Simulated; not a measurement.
# Te4Zn4, a composed functional: a self-consistent calculation at fixed positions

Program: an electronic-structure code (development build), plane waves with its own PAW datasets. The cell is strained, with displaced atoms. It was generated, and needn't be a real material.

## Input

Lengths are in Å, energies in eV and positions fractional. Keys for the starting density, mixing and convergence are left out.

```yaml
crystal:
  lattice:
    - [-2.944678, 2.898695, 5.909493]
    - [2.942406, -2.94177, 5.929894]
    - [2.957445, 2.934136, -0.011337]
  atoms:
    - { symbol: Te, position: [0.116243, 0.135222, 0.479512] }
    - { symbol: Te, position: [0.119428, 0.626186, 0.98148] }
    - { symbol: Te, position: [0.640727, 0.107036, 0.997107] }
    - { symbol: Te, position: [0.616862, 0.625812, 0.496731] }
    - { symbol: Zn, position: [0.993618, 0.995081, 0.012208] }
    - { symbol: Zn, position: [0.001051, 0.500282, 0.498555] }
    - { symbol: Zn, position: [0.50642, 0.995349, 0.503877] }
    - { symbol: Zn, position: [0.501144, 0.496383, 0.989028] }
kpoints:
  mp_grid: { grid: [3, 3, 4], shift: [0.5, 0.5, 0.5] }
magnetization:
  spin_polarized: false
scf:
  occupations: { method: fermi_dirac }
  lower_state_search: "off"
hamiltonian:
  pseudopotentials: { kind: paw }
  xc: { exchange: { rpbe: 0.21, b88: 0.79 }, correlation: lda }
basis:
  ecutwfc: 420
```

## Result

- Free energy: -41677.6410 eV per cell, -5209.7051 eV per atom (its zero depends on the PAW datasets)
- Energy extrapolated to zero smearing: -41677.6410 eV per cell
- Valence electrons: 112
- k-points at the start of the run: 18
- Spin: not polarised

Electrons near each atom are the smooth valence density's integral over a sphere (radii in Å: Te 1.40, Zn 1.40). The spheres may overlap, only waves up to 11 Å⁻¹ are summed, and the values aren't ionic charges.

| Atom | Electrons |
|---|---|
| Te 1 | 14.40 |
| Te 2 | 14.44 |
| Te 3 | 14.45 |
| Te 4 | 14.45 |
| Zn 5 | 11.60 |
| Zn 6 | 11.53 |
| Zn 7 | 11.47 |
| Zn 8 | 11.43 |

Long-wave Fourier components of the smooth valence density, as the integral over the cell of the density times exp(-iG·r), in electrons:

| h k l | d, Å | Re | Im |
|---|---|---|---|
| 0 1 0 | 6.808 | 0.53 | 1.12 |
| 1 0 0 | 6.776 | 1.43 | 2.22 |
| 1 1 0 | 5.920 | -0.09 | 1.12 |
| 0 0 1 | 4.166 | -0.03 | -0.10 |
| 1 -1 0 | 4.146 | 0.19 | 4.58 |
| 1 2 0 | 3.570 | -1.78 | 1.96 |
| 1 0 -1 | 3.564 | 1.09 | 2.78 |
| 0 1 1 | 3.559 | -0.19 | -1.44 |
| 2 1 0 | 3.557 | -1.60 | 2.10 |
| 0 1 -1 | 3.548 | 3.07 | 3.56 |
| 1 0 1 | 3.534 | 0.95 | -0.64 |
| 1 1 -1 | 3.416 | 38.2 | 42.7 |
| 0 2 0 | 3.404 | 36.7 | -40.1 |
| 1 1 1 | 3.398 | 32.2 | 42.1 |

This state isn't known to be the ground state.
